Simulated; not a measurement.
# SrPt3In2KAg2PS4, a composed functional: a self-consistent calculation at fixed positions

Program: an electronic-structure code (development build), plane waves with its own PAW datasets. The cell is a stack of two films. It was generated, and needn't be a real material.

## Input

Lengths are in Å, energies in eV and positions fractional. Keys for the starting density, mixing and convergence are left out.

```yaml
crystal:
  lattice:
    - [6.125283, 0.093442, 0.090795]
    - [-2.928482, -5.493458, 0.016106]
    - [0.154333, -0.112, 10.465175]
  atoms:
    - { symbol: Sr, position: [0.399391, 0.807851, 0.097196] }
    - { symbol: Pt, position: [0.405295, 0.305921, 0.280323] }
    - { symbol: Pt, position: [0.903088, 0.311086, 0.286666] }
    - { symbol: Pt, position: [0.906228, 0.798788, 0.280447] }
    - { symbol: In, position: [0.729568, 0.470615, 0.091527] }
    - { symbol: In, position: [0.063091, 0.135903, 0.093372] }
    - { symbol: K, position: [0.065554, 0.127973, 0.607162] }
    - { symbol: Ag, position: [0.416306, 0.771089, 0.47898] }
    - { symbol: Ag, position: [0.706958, 0.46373, 0.732829] }
    - { symbol: P, position: [0.360194, 0.820451, 0.872509] }
    - { symbol: S, position: [0.956643, 0.587175, 0.515945] }
    - { symbol: S, position: [0.027741, 0.785955, 0.888493] }
    - { symbol: S, position: [0.334535, 0.486063, 0.849601] }
    - { symbol: S, position: [0.522468, 0.00612, 0.698421] }
kpoints:
  mp_grid: { grid: [4, 4, 2], shift: [0.5, 0.5, 0.5] }
magnetization:
  spin_polarized: false
scf:
  occupations: { method: fermi_dirac }
  lower_state_search: "off"
hamiltonian:
  pseudopotentials: { kind: paw }
  xc: { exchange: r2scan, correlation: pbesol }
basis:
  ecutwfc: 500
```

## Result

- Free energy: -73623.4088 eV per cell, -5258.8149 eV per atom (its zero depends on the PAW datasets)
- Energy extrapolated to zero smearing: -73623.3229 eV per cell
- Valence electrons: 166
- k-points at the start of the run: 16
- Spin: not polarised

Electrons near each atom are the smooth valence density's integral over a sphere (radii in Å: Sr 1.40, Pt 1.40, In 1.40, K 1.40, Ag 1.40, P 1.39, S 1.32). The spheres may overlap, only waves up to 11 Å⁻¹ are summed, and the values aren't ionic charges.

| Atom | Electrons |
|---|---|
| Sr 1 | 8.19 |
| Pt 2 | 16.82 |
| Pt 3 | 16.77 |
| Pt 4 | 16.79 |
| In 5 | 11.50 |
| In 6 | 11.44 |
| K 7 | 7.83 |
| Ag 8 | 17.88 |
| Ag 9 | 17.99 |
| P 10 | 5.65 |
| S 11 | 5.21 |
| S 12 | 5.63 |
| S 13 | 5.50 |
| S 14 | 5.48 |

Long-wave Fourier components of the smooth valence density, as its integral over the cell times exp(-iG·r), in electrons:

| h k l | d, Å | Re | Im |
|---|---|---|---|
| 0 0 1 | 10.460 | -5.84 | -31.0 |
| 0 1 0 | 5.447 | -17.6 | 0.09 |
| 1 0 0 | 5.359 | 2.76 | 9.83 |
| 1 -1 0 | 5.318 | 3.01 | -15.6 |
| 0 0 2 | 5.230 | -29.5 | -5.75 |
| 0 1 1 | 4.876 | -12.5 | -12.9 |
| 1 0 1 | 4.841 | 5.25 | -13.4 |
| 0 1 -1 | 4.788 | 8.40 | -3.65 |
| 1 -1 1 | 4.769 | 13.8 | -21.6 |
| 1 -1 -1 | 4.713 | 4.56 | 0.42 |
| 1 0 -1 | 4.700 | 7.23 | 18.1 |
| 0 1 2 | 3.815 | 4.99 | 22.9 |
| 1 0 2 | 3.813 | -1.12 | -29.2 |
| 1 -1 2 | 3.756 | -19.5 | 23.3 |

This state isn't known to be the ground state.
